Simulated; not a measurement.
# BaFe2O3, LDA +U: a self-consistent calculation at fixed positions

Program: an electronic-structure code (development build), plane waves with its own PAW datasets. The cell is a known structure type with other elements put in, at an estimated volume. It was generated, and needn't be a real material.

## Input

Lengths are in Å, energies in eV and positions fractional. Keys for the starting density, mixing and convergence are left out.

```yaml
crystal:
  lattice:
    - [0.0, 0.0, 3.46273998]
    - [0.0, -4.27480714, 0.0]
    - [5.3457025, 2.13740407, -1.73137048]
  atoms:
    - { symbol: Ba, position: [0.5, 0.0, 0.0] }
    - { symbol: Fe, position: [0.1883, 0.6883, 0.3766], spin: 4, spin_axis: [0.90658, 0.36248, 0.21616] }
    - { symbol: Fe, position: [0.8117, 0.3117, 0.6234], spin: 4, spin_axis: [-0.717, -0.28668, 0.6354] }
    - { symbol: O, position: [0.203, 0.203, 0.406] }
    - { symbol: O, position: [0.797, 0.797, 0.594] }
    - { symbol: O, position: [0.0, 0.5, 0.0] }
kpoints:
  mp_grid: { grid: [6, 5, 4], shift: [0.5, 0.0, 0.5] }
magnetization:
  noncollinear: true
  spin_orbit: false
scf:
  occupations: { method: fermi_dirac }
hamiltonian:
  pseudopotentials: { kind: paw }
  xc: lda
  hubbard:
    projectors: all-electron-ortho-atomic
    sites: [{ species: Fe, l: d, u: 3.14, j: 0.69 }]
basis:
  ecutwfc: 420
```

## Result

- Free energy: -16284.2918 eV per cell, -2714.0486 eV per atom (its zero depends on the PAW datasets)
- Energy extrapolated to zero smearing: -16284.2881 eV per cell
- Valence electrons: 60
- k-points at the start of the run: 120
- Spin: spinor wavefunctions
- Total spin moment of the cell: about (0.0, 0.0, 0.0) μB

Electrons near each atom are the smooth valence density's integral over a sphere (radii in Å: Ba 1.40, Fe 1.40, O 0.95). The spheres may overlap, only waves up to 11 Å⁻¹ are summed, and the values aren't ionic charges. The spin moments are the program's own, under a smooth weight round each atom that overlaps its neighbours', so an atom can show some of a neighbour's spin and they needn't add up to the total.

| Atom | Electrons | Spin moment (x, y, z), μB |
|---|---|---|
| Ba 1 | 7.44 | 0.00, 0.00, 0.00 |
| Fe 2 | 15.61 | 2.97, 1.19, -0.77 |
| Fe 3 | 15.61 | -2.97, -1.19, 0.76 |
| O 4 | 5.65 | -0.08, -0.03, 0.02 |
| O 5 | 5.65 | 0.08, 0.03, -0.02 |
| O 6 | 5.65 | 0.00, 0.00, 0.00 |

Eigenvalues of the Hubbard occupation matrices (spin and orbital together):

- Fe 2 3d: 0.07 0.09 0.13 0.16 0.97 0.99 0.99 0.99 0.99 1.00
- Fe 3 3d: 0.07 0.09 0.13 0.16 0.97 0.99 0.99 0.99 0.99 1.00

Long-wave Fourier components of the smooth valence density, as its integral over the cell times exp(-iG·r), in electrons:

| h k l | d, Å | Re | Im |
|---|---|---|---|
| 0 0 1 | 5.346 | -16.9 | 0.00 |
| 0 1 -1 | 3.969 | -6.66 | 0.00 |
| 0 1 0 | 3.969 | -6.66 | 0.00 |
| 1 0 -1 | 3.294 | 12.5 | 0.00 |
| 1 0 0 | 3.294 | 12.5 | 0.00 |
| 0 1 -2 | 2.737 | 11.9 | 0.00 |
| 0 1 1 | 2.737 | 11.9 | 0.00 |
| 1 -1 0 | 2.691 | -19.8 | 0.00 |
| 1 1 -1 | 2.691 | -19.8 | 0.00 |
| 0 0 2 | 2.673 | 10.4 | 0.00 |
| 1 0 -2 | 2.483 | -23.0 | 0.00 |
| 1 0 1 | 2.483 | -23.0 | 0.00 |
| 1 1 -2 | 2.403 | 2.04 | 0.00 |
| 1 -1 -1 | 2.403 | 2.04 | 0.00 |

This state isn't known to be the ground state.
